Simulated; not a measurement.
# WZr, r2SCANh: a self-consistent calculation at fixed positions

Program: an electronic-structure code (development build), plane waves with its own PAW datasets. The cell is a known structure type with other elements put in, at an estimated volume. It was generated, and needn't be a real material.

## Input

Lengths are in Å, energies in eV and positions fractional. Keys for the starting density, mixing and convergence are left out.

```yaml
crystal:
  lattice:
    - [0.0, 2.59472239, 2.59472239]
    - [2.59472239, 0.0, 2.59472239]
    - [2.59472239, 2.59472239, 0.0]
  atoms:
    - { symbol: W, position: [0.0, 0.0, 0.0], spin: 1.0 }
    - { symbol: Zr, position: [0.5, 0.5, 0.5] }
kpoints:
  mp_grid: { grid: [4, 4, 4], shift: [0, 0, 0] }
magnetization:
  spin_polarized: true
scf:
  occupations: { method: fermi_dirac, width: 0.0563 }
  lower_state_search: full
hamiltonian:
  pseudopotentials: { kind: paw }
  xc: r2scanh
basis:
  ecutwfc: 500
```

## Result

The hybrid ran on the mesh above. Its free energy and density were then corrected to a 6×6×6 mesh, by adding the change that an r2SCAN run showed between the two meshes.

- Free energy: -14586.8096 eV per cell, -7293.4048 eV per atom (its zero depends on the PAW datasets)
- Valence electrons: 26
- Spin: collinear
- Total spin moment of the cell: about 0.3 μB

Electrons near each atom are the smooth valence density's integral over a sphere (radii in Å: W 1.40, Zr 1.40). The spheres may overlap, only waves up to 11 Å⁻¹ are summed, and the values aren't ionic charges. The spin moments are the program's own, from other spheres that don't overlap.

| Atom | Electrons | Spin moment, μB |
|---|---|---|
| W 1 | 12.88 | 0.16 |
| Zr 2 | 10.79 | 0.04 |

Long-wave Fourier components of the smooth valence density, as its integral over the cell times exp(-iG·r), in electrons:

| h k l | d, Å | Re | Im |
|---|---|---|---|
| 0 0 1 | 2.996 | 1.39 | 0.00 |
| 0 1 0 | 2.996 | 1.39 | 0.00 |
| 1 0 0 | 2.996 | 1.39 | 0.00 |
| 1 1 1 | 2.996 | 1.39 | 0.00 |
| 0 1 1 | 2.595 | 11.1 | 0.00 |
| 1 0 1 | 2.595 | 11.1 | 0.00 |
| 1 1 0 | 2.595 | 11.0 | 0.00 |
| 0 1 -1 | 1.835 | 5.84 | 0.00 |
| 1 0 -1 | 1.835 | 5.84 | 0.00 |
| 1 1 2 | 1.835 | 5.83 | 0.00 |
| 1 2 1 | 1.835 | 5.84 | 0.00 |
| 1 -1 0 | 1.835 | 5.83 | 0.00 |
| 2 1 1 | 1.835 | 5.84 | 0.00 |
| 0 1 2 | 1.565 | 0.46 | 0.00 |

This state isn't known to be the ground state.
